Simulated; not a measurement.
# Li6Ag4Ge6, r2SCAN: a self-consistent calculation at fixed positions

Program: an electronic-structure code (development build), plane waves with its own PAW datasets. The cell matches entry 1509812 of the Crystallography Open Database, at 0.972 times its volume per atom.

## Input

Lengths are in Å, energies in eV and positions fractional. Keys for the starting density, mixing and convergence are left out.

```yaml
crystal:
  lattice:
    - [6.111766, 0.0, 0.0]
    - [0.0, 6.111766, 0.0]
    - [0.0, 0.0, 6.155358]
  atoms:
    - { symbol: Li, position: [0.75, 0.25, 0.25] }
    - { symbol: Li, position: [0.25, 0.75, 0.75] }
    - { symbol: Ag, position: [0.0, 0.0, 0.0] }
    - { symbol: Ag, position: [0.5, 0.0, 0.5] }
    - { symbol: Ag, position: [0.5, 0.5, 0.0] }
    - { symbol: Ag, position: [0.0, 0.5, 0.5] }
    - { symbol: Ge, position: [0.25, 0.25, 0.25] }
    - { symbol: Ge, position: [0.25, 0.25, 0.75] }
    - { symbol: Ge, position: [0.75, 0.75, 0.75] }
    - { symbol: Ge, position: [0.75, 0.75, 0.25] }
    - { symbol: Li, position: [0.0, 0.0, 0.5] }
    - { symbol: Li, position: [0.5, 0.0, 0.0] }
    - { symbol: Li, position: [0.5, 0.5, 0.5] }
    - { symbol: Li, position: [0.0, 0.5, 0.0] }
    - { symbol: Ge, position: [0.25, 0.75, 0.25] }
    - { symbol: Ge, position: [0.75, 0.25, 0.75] }
kpoints:
  mp_grid: { grid: [3, 3, 3], shift: [0.5, 0.5, 0.0] }
magnetization:
  spin_polarized: false
scf:
  occupations: { method: fermi_dirac }
  lower_state_search: "off"
hamiltonian:
  pseudopotentials: { kind: paw }
  xc: r2scan
basis:
  ecutwfc: 500
```

## Result

- Free energy: -57464.8331 eV per cell, -3591.5521 eV per atom (its zero depends on the PAW datasets)
- Energy extrapolated to zero smearing: -57464.7469 eV per cell
- Valence electrons: 178
- k-points at the start of the run: 6
- Spin: not polarised

Electrons near each atom are the smooth valence density's integral over a sphere (radii in Å: Li 1.40, Ag 1.40, Ge 1.40). The spheres may overlap, only waves up to 11 Å⁻¹ are summed, and the values aren't ionic charges.

| Atom | Electrons |
|---|---|
| Li 1 | 2.79 |
| Li 2 | 2.79 |
| Ag 3 | 18.40 |
| Ag 4 | 18.40 |
| Ag 5 | 18.40 |
| Ag 6 | 18.40 |
| Ge 7 | 12.99 |
| Ge 8 | 12.99 |
| Ge 9 | 12.99 |
| Ge 10 | 12.99 |
| Li 11 | 3.03 |
| Li 12 | 3.03 |
| Li 13 | 3.03 |
| Li 14 | 3.03 |
| Ge 15 | 13.00 |
| Ge 16 | 13.00 |

Long-wave Fourier components of the smooth valence density, as its integral over the cell times exp(-iG·r), in electrons:

| h k l | d, Å | Re | Im |
|---|---|---|---|
| 0 1 1 | 4.337 | 18.5 | 0.00 |
| 0 1 -1 | 4.337 | -18.5 | 0.00 |
| 1 0 1 | 4.337 | -18.5 | 0.00 |
| 1 0 -1 | 4.337 | 18.5 | 0.00 |
| 1 1 0 | 4.322 | -18.4 | 0.00 |
| 1 -1 0 | 4.322 | 18.4 | 0.00 |
| 1 1 1 | 3.537 | 48.0 | 0.00 |
| 1 1 -1 | 3.537 | 48.0 | 0.00 |
| 1 -1 1 | 3.537 | 48.0 | 0.00 |
| 1 -1 -1 | 3.537 | 48.0 | 0.00 |
| 0 0 2 | 3.078 | -3.82 | 0.00 |
| 0 2 0 | 3.056 | -3.83 | 0.00 |
| 2 0 0 | 3.056 | -3.83 | 0.00 |
| 1 1 2 | 2.507 | 14.1 | 0.00 |

This state isn't known to be the ground state.
